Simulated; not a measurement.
# Te2Rb4O6, PBE: a self-consistent calculation at fixed positions

Program: an electronic-structure code (development build), plane waves with its own PAW datasets. The cell is disordered. It was generated, and needn't be a real material.

## Input

Lengths are in Å, energies in eV and positions fractional. Keys for the starting density, mixing and convergence are left out.

```yaml
crystal:
  lattice:
    - [6.199134, -0.24597, -0.949043]
    - [1.024972, 7.507342, -0.056861]
    - [0.265583, 0.726681, 5.982837]
  atoms:
    - { symbol: Te, position: [0.515865, 0.641748, 0.011928] }
    - { symbol: Te, position: [0.814093, 0.35358, 0.012952] }
    - { symbol: Rb, position: [0.475547, 0.468307, 0.53175] }
    - { symbol: Rb, position: [0.020699, 0.714451, 0.116867] }
    - { symbol: O, position: [0.483446, 0.841124, 0.47672] }
    - { symbol: O, position: [0.66982, 0.834644, 0.741342] }
    - { symbol: Rb, position: [0.466523, 0.064902, 0.067723] }
    - { symbol: Rb, position: [0.014272, 0.191169, 0.596808] }
    - { symbol: O, position: [0.44004, 0.079058, 0.528191] }
    - { symbol: O, position: [0.25819, 0.410786, 0.913872] }
    - { symbol: O, position: [0.232683, 0.727143, 0.728066] }
    - { symbol: O, position: [0.912781, 0.067501, 0.18398] }
kpoints:
  mp_grid: { grid: [3, 3, 3], shift: [0.5, 0.5, 0.0] }
magnetization:
  spin_polarized: false
scf:
  occupations: { method: fermi_dirac }
  lower_state_search: "off"
hamiltonian:
  pseudopotentials: { kind: paw }
  xc: pbe
basis:
  ecutwfc: 420
```

## Result

- Free energy: -30420.7140 eV per cell, -2535.0595 eV per atom (its zero depends on the PAW datasets)
- Energy extrapolated to zero smearing: -30420.5598 eV per cell
- Valence electrons: 104
- k-points at the start of the run: 14
- Spin: not polarised

Electrons near each atom are the smooth valence density's integral over a sphere (radii in Å: Te 1.40, Rb 1.40, O 0.95). The spheres may overlap, only waves up to 11 Å⁻¹ are summed, and the values aren't ionic charges.

| Atom | Electrons |
|---|---|
| Te 1 | 13.98 |
| Te 2 | 14.06 |
| Rb 3 | 7.51 |
| Rb 4 | 7.51 |
| O 5 | 5.22 |
| O 6 | 5.29 |
| Rb 7 | 7.52 |
| Rb 8 | 7.48 |
| O 9 | 5.31 |
| O 10 | 5.36 |
| O 11 | 5.35 |
| O 12 | 5.43 |

Long-wave Fourier components of the smooth valence density, as its integral over the cell times exp(-iG·r), in electrons:

| h k l | d, Å | Re | Im |
|---|---|---|---|
| 0 1 0 | 7.478 | -6.31 | 2.69 |
| 1 0 0 | 6.199 | -16.4 | 3.72 |
| 0 0 1 | 5.944 | 21.1 | 4.82 |
| 1 1 0 | 5.055 | 9.11 | -15.1 |
| 0 1 1 | 4.979 | -19.5 | -3.03 |
| 1 0 -1 | 4.584 | -2.44 | 16.8 |
| 1 -1 0 | 4.533 | -4.81 | 15.1 |
| 0 1 -1 | 4.384 | -13.3 | 6.22 |
| 1 0 1 | 4.047 | 10.8 | 5.85 |
| 1 -1 -1 | 3.941 | 3.10 | -2.43 |
| 1 1 -1 | 3.876 | 5.46 | -0.90 |
| 1 1 1 | 3.826 | 7.82 | -7.06 |
| 0 2 0 | 3.739 | -6.21 | -3.93 |
| 1 2 0 | 3.371 | -20.5 | 2.59 |

This state isn't known to be the ground state.
